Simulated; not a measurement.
# Ba2Pd4S4, revPBE +U: a self-consistent calculation at fixed positions

Program: an electronic-structure code (development build), plane waves with its own PAW datasets. The cell is a known structure type with other elements put in, at an estimated volume. It was generated, and needn't be a real material.

## Input

Lengths are in Å, energies in eV and positions fractional. Keys for the starting density, mixing and convergence are left out.

```yaml
crystal:
  lattice:
    - [0.0, 6.16070893, 0.0]
    - [6.16070893, 0.0, 0.0]
    - [3.08035446, 3.08035446, -6.16444975]
  atoms:
    - { symbol: Ba, position: [0.375, 0.625, 0.75] }
    - { symbol: Ba, position: [0.625, 0.375, 0.25] }
    - { symbol: Pd, position: [0.0, 0.5, 0.5] }
    - { symbol: Pd, position: [0.5, 0.0, 0.0] }
    - { symbol: Pd, position: [0.0, 0.0, 0.5] }
    - { symbol: Pd, position: [0.0, 0.0, 0.0] }
    - { symbol: S, position: [0.1303, 0.3803, 0.2394] }
    - { symbol: S, position: [0.3803, 0.1303, 0.7394] }
    - { symbol: S, position: [0.8697, 0.6197, 0.7606] }
    - { symbol: S, position: [0.6197, 0.8697, 0.2606] }
kpoints:
  mp_grid: { grid: [3, 3, 3], shift: [0.0, 0.0, 0.5] }
magnetization:
  spin_polarized: false
scf:
  occupations: { method: fermi_dirac }
  lower_state_search: "off"
hamiltonian:
  pseudopotentials: { kind: paw }
  xc: revpbe
  hubbard:
    projectors: all-electron-ortho-atomic
    sites: [{ species: Pd, l: d, u: 3.49, j: 0.7 }]
basis:
  ecutwfc: 420
```

## Result

- Free energy: -43448.5137 eV per cell, -4344.8514 eV per atom (its zero depends on the PAW datasets)
- Energy extrapolated to zero smearing: -43448.4263 eV per cell
- Valence electrons: 116
- k-points at the start of the run: 6
- Spin: not polarised

Electrons near each atom are the smooth valence density's integral over a sphere (radii in Å: Ba 1.40, Pd 1.40, S 1.32). The spheres may overlap, only waves up to 11 Å⁻¹ are summed, and the values aren't ionic charges.

| Atom | Electrons |
|---|---|
| Ba 1 | 7.42 |
| Ba 2 | 7.42 |
| Pd 3 | 17.41 |
| Pd 4 | 17.41 |
| Pd 5 | 17.41 |
| Pd 6 | 17.41 |
| S 7 | 5.60 |
| S 8 | 5.60 |
| S 9 | 5.60 |
| S 10 | 5.60 |

Eigenvalues of the Hubbard occupation matrices (for one spin):

- Pd 3 4d: 0.79 0.96 0.97 0.99 0.99
- Pd 4 4d: 0.79 0.96 0.97 0.99 0.99
- Pd 5 4d: 0.79 0.96 0.97 0.99 0.99
- Pd 6 4d: 0.79 0.96 0.97 0.99 0.99

Long-wave Fourier components of the smooth valence density, as its integral over the cell times exp(-iG·r), in electrons:

| h k l | d, Å | Re | Im |
|---|---|---|---|
| 0 1 0 | 5.511 | 21.1 | 0.00 |
| 0 1 1 | 5.511 | 21.1 | 0.00 |
| 1 0 0 | 5.511 | 21.1 | 0.00 |
| 1 0 1 | 5.511 | -21.1 | 0.00 |
| 1 1 0 | 3.558 | -4.40 | 0.00 |
| 1 1 2 | 3.558 | 4.40 | 0.00 |
| 1 -1 1 | 3.558 | 4.40 | 0.00 |
| 1 -1 -1 | 3.558 | -4.40 | 0.00 |
| 0 1 2 | 3.419 | 30.6 | 0.00 |
| 0 1 -1 | 3.419 | 30.6 | 0.00 |
| 1 0 2 | 3.419 | 30.6 | 0.00 |
| 1 0 -1 | 3.419 | -30.6 | 0.00 |
| 0 0 2 | 3.082 | 29.3 | 0.00 |
| 0 2 1 | 3.080 | 18.2 | 0.00 |

This state isn't known to be the ground state.
